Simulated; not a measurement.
# Ni4B4O12, PBE +U: a self-consistent calculation at fixed positions

Program: an electronic-structure code (development build), plane waves with its own PAW datasets. The cell is a known structure type with other elements put in, at an estimated volume. It was generated, and needn't be a real material.

## Input

Lengths are in Å, energies in eV and positions fractional. Keys for the starting density, mixing and convergence are left out.

```yaml
crystal:
  lattice:
    - [0.0, 7.54658132, 0.0]
    - [4.35702687, 0.0, 0.0]
    - [0.0, -2.51552711, 4.50929629]
  atoms:
    - { symbol: Ni, position: [0.0, 0.0, 0.0] }
    - { symbol: Ni, position: [0.5, 0.5, 0.0] }
    - { symbol: Ni, position: [0.0, 0.5, 0.5] }
    - { symbol: Ni, position: [0.5, 0.0, 0.5] }
    - { symbol: B, position: [0.25, 0.0, 0.75] }
    - { symbol: B, position: [0.75, 0.5, 0.75] }
    - { symbol: B, position: [0.25, 0.5, 0.25] }
    - { symbol: B, position: [0.75, 0.0, 0.25] }
    - { symbol: O, position: [0.401005, 0.151005, 0.75] }
    - { symbol: O, position: [0.901005, 0.651005, 0.75] }
    - { symbol: O, position: [0.25, 0.69799, 0.75] }
    - { symbol: O, position: [0.75, 0.19799, 0.75] }
    - { symbol: O, position: [0.098995, 0.151005, 0.75] }
    - { symbol: O, position: [0.598995, 0.651005, 0.75] }
    - { symbol: O, position: [0.098995, 0.348995, 0.25] }
    - { symbol: O, position: [0.598995, 0.848995, 0.25] }
    - { symbol: O, position: [0.25, 0.80201, 0.25] }
    - { symbol: O, position: [0.75, 0.30201, 0.25] }
    - { symbol: O, position: [0.401005, 0.348995, 0.25] }
    - { symbol: O, position: [0.901005, 0.848995, 0.25] }
kpoints:
  mp_grid: { grid: [3, 4, 4], shift: [0.5, 0.5, 0.0] }
magnetization:
  spin_polarized: true
scf:
  occupations: { method: cold, width: 0.1044 }
hamiltonian:
  pseudopotentials: { kind: paw }
  xc: pbe
  hubbard:
    projectors: all-electron-ortho-atomic
    sites: [{ species: Ni, l: d, u_eff: 6.54 }]
basis:
  ecutwfc: 420
```

## Result

- Free energy: -30779.6082 eV per cell, -1538.9804 eV per atom (its zero depends on the PAW datasets)
- Energy extrapolated to zero smearing: -30779.6078 eV per cell
- Valence electrons: 156
- k-points at the start of the run: 14
- Spin: collinear
- Total spin moment of the cell: about 4.0 μB

Electrons near each atom are the smooth valence density's integral over a sphere (radii in Å: Ni 1.38, B 1.15, O 0.95). The spheres may overlap, only waves up to 11 Å⁻¹ are summed, and the values aren't ionic charges. The spin moments are the program's own, from other spheres that don't overlap.

| Atom | Electrons | Spin moment, μB |
|---|---|---|
| Ni 1 | 18.78 | 1.28 |
| Ni 2 | 18.78 | 1.28 |
| Ni 3 | 18.78 | 1.28 |
| Ni 4 | 18.78 | 1.28 |
| B 5 | 6.22 | 0.01 |
| B 6 | 6.22 | 0.01 |
| B 7 | 6.22 | 0.01 |
| B 8 | 6.22 | 0.01 |
| O 9 | 5.98 | -0.07 |
| O 10 | 5.98 | -0.07 |
| O 11 | 5.97 | -0.08 |
| O 12 | 5.97 | -0.08 |
| O 13 | 5.98 | -0.07 |
| O 14 | 5.98 | -0.07 |
| O 15 | 5.98 | -0.07 |
| O 16 | 5.98 | -0.07 |
| O 17 | 5.97 | -0.08 |
| O 18 | 5.97 | -0.08 |
| O 19 | 5.98 | -0.07 |
| O 20 | 5.98 | -0.07 |

Long-wave Fourier components of the smooth valence density, as its integral over the cell times exp(-iG·r), in electrons:

| h k l | d, Å | Re | Im |
|---|---|---|---|
| 1 1 -1 | 3.295 | 43.5 | 0.00 |
| 1 -1 -1 | 3.295 | 43.5 | 0.00 |
| 2 0 0 | 3.295 | 43.5 | 0.00 |
| 1 1 1 | 2.518 | 58.2 | 0.00 |
| 1 -1 1 | 2.518 | 58.2 | 0.00 |
| 2 0 -2 | 2.518 | 58.1 | 0.00 |
| 0 0 2 | 2.255 | 0.21 | 0.00 |
| 0 2 0 | 2.179 | 27.5 | 0.00 |
| 3 1 -1 | 2.179 | 27.5 | 0.00 |
| 3 -1 -1 | 2.179 | 27.5 | 0.00 |
| 0 2 1 | 1.962 | 29.8 | 0.00 |
| 0 2 -1 | 1.962 | -29.8 | 0.00 |
| 3 1 -2 | 1.962 | 29.8 | 0.00 |
| 3 -1 -2 | 1.962 | -29.8 | 0.00 |

This state isn't known to be the ground state.
